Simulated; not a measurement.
# TeRb2Br6, a composed functional: a self-consistent calculation at fixed positions

Program: an electronic-structure code (development build), plane waves with its own PAW datasets. The cell is a known structure type with other elements put in, at an estimated volume. It was generated, and needn't be a real material.

## Input

Lengths are in Å, energies in eV and positions fractional. Keys for the starting density, mixing and convergence are left out.

```yaml
crystal:
  lattice:
    - [0.0, 5.292286, 5.292286]
    - [5.292286, 0.0, 5.292286]
    - [5.292286, 5.292286, 0.0]
  atoms:
    - { symbol: Te, position: [0.0, 0.0, 0.0] }
    - { symbol: Rb, position: [0.25, 0.25, 0.25] }
    - { symbol: Rb, position: [0.75, 0.75, 0.75] }
    - { symbol: Br, position: [0.755, 0.245, 0.245] }
    - { symbol: Br, position: [0.245, 0.755, 0.245] }
    - { symbol: Br, position: [0.245, 0.755, 0.755] }
    - { symbol: Br, position: [0.755, 0.245, 0.755] }
    - { symbol: Br, position: [0.245, 0.245, 0.755] }
    - { symbol: Br, position: [0.755, 0.755, 0.245] }
kpoints:
  mp_grid: { grid: [2, 2, 2], shift: [0, 0, 0] }
magnetization:
  spin_polarized: false
scf:
  occupations: { method: fermi_dirac, width: 0.043 }
hamiltonian:
  pseudopotentials: { kind: paw }
  xc: { exchange: pbesol, correlation: pbesol, exx: { coeff: 0.372 } }
basis:
  ecutwfc: 420
```

## Result

The hybrid ran on the mesh above. Its free energy and density were then corrected to a 3×3×3 mesh, by adding the change that a PBEsol run showed between the two meshes.

- Free energy: -29986.3360 eV per cell, -3331.8151 eV per atom (its zero depends on the PAW datasets)
- Valence electrons: 76
- k-points at the start of the run: 3
- Spin: not polarised

Electrons near each atom are the smooth valence density's integral over a sphere (radii in Å: Te 1.40, Rb 1.40, Br 1.40). The spheres may overlap, only waves up to 11 Å⁻¹ are summed, and the values aren't ionic charges.

| Atom | Electrons |
|---|---|
| Te 1 | 13.97 |
| Rb 2 | 7.44 |
| Rb 3 | 7.44 |
| Br 4 | 6.12 |
| Br 5 | 6.12 |
| Br 6 | 6.12 |
| Br 7 | 6.12 |
| Br 8 | 6.12 |
| Br 9 | 6.12 |

Long-wave Fourier components of the smooth valence density, as its integral over the cell times exp(-iG·r), in electrons:

| h k l | d, Å | Re | Im |
|---|---|---|---|
| 0 1 0 | 6.111 | 14.6 | 0.00 |
| 1 0 0 | 6.111 | 14.6 | 0.00 |
| 1 1 1 | 6.111 | 14.6 | 0.00 |
| 0 0 1 | 6.111 | 14.6 | 0.00 |
| 0 1 1 | 5.292 | 10.2 | 0.00 |
| 1 0 1 | 5.292 | 10.2 | 0.00 |
| 1 1 0 | 5.292 | 10.2 | 0.00 |
| 0 1 -1 | 3.742 | 13.2 | 0.00 |
| 1 0 -1 | 3.742 | 13.2 | 0.00 |
| 1 1 2 | 3.742 | 13.2 | 0.00 |
| 1 2 1 | 3.742 | 13.2 | 0.00 |
| 1 -1 0 | 3.742 | 13.2 | 0.00 |
| 2 1 1 | 3.742 | 13.2 | 0.00 |
| 0 2 1 | 3.191 | 9.46 | 0.00 |

This state isn't known to be the ground state.
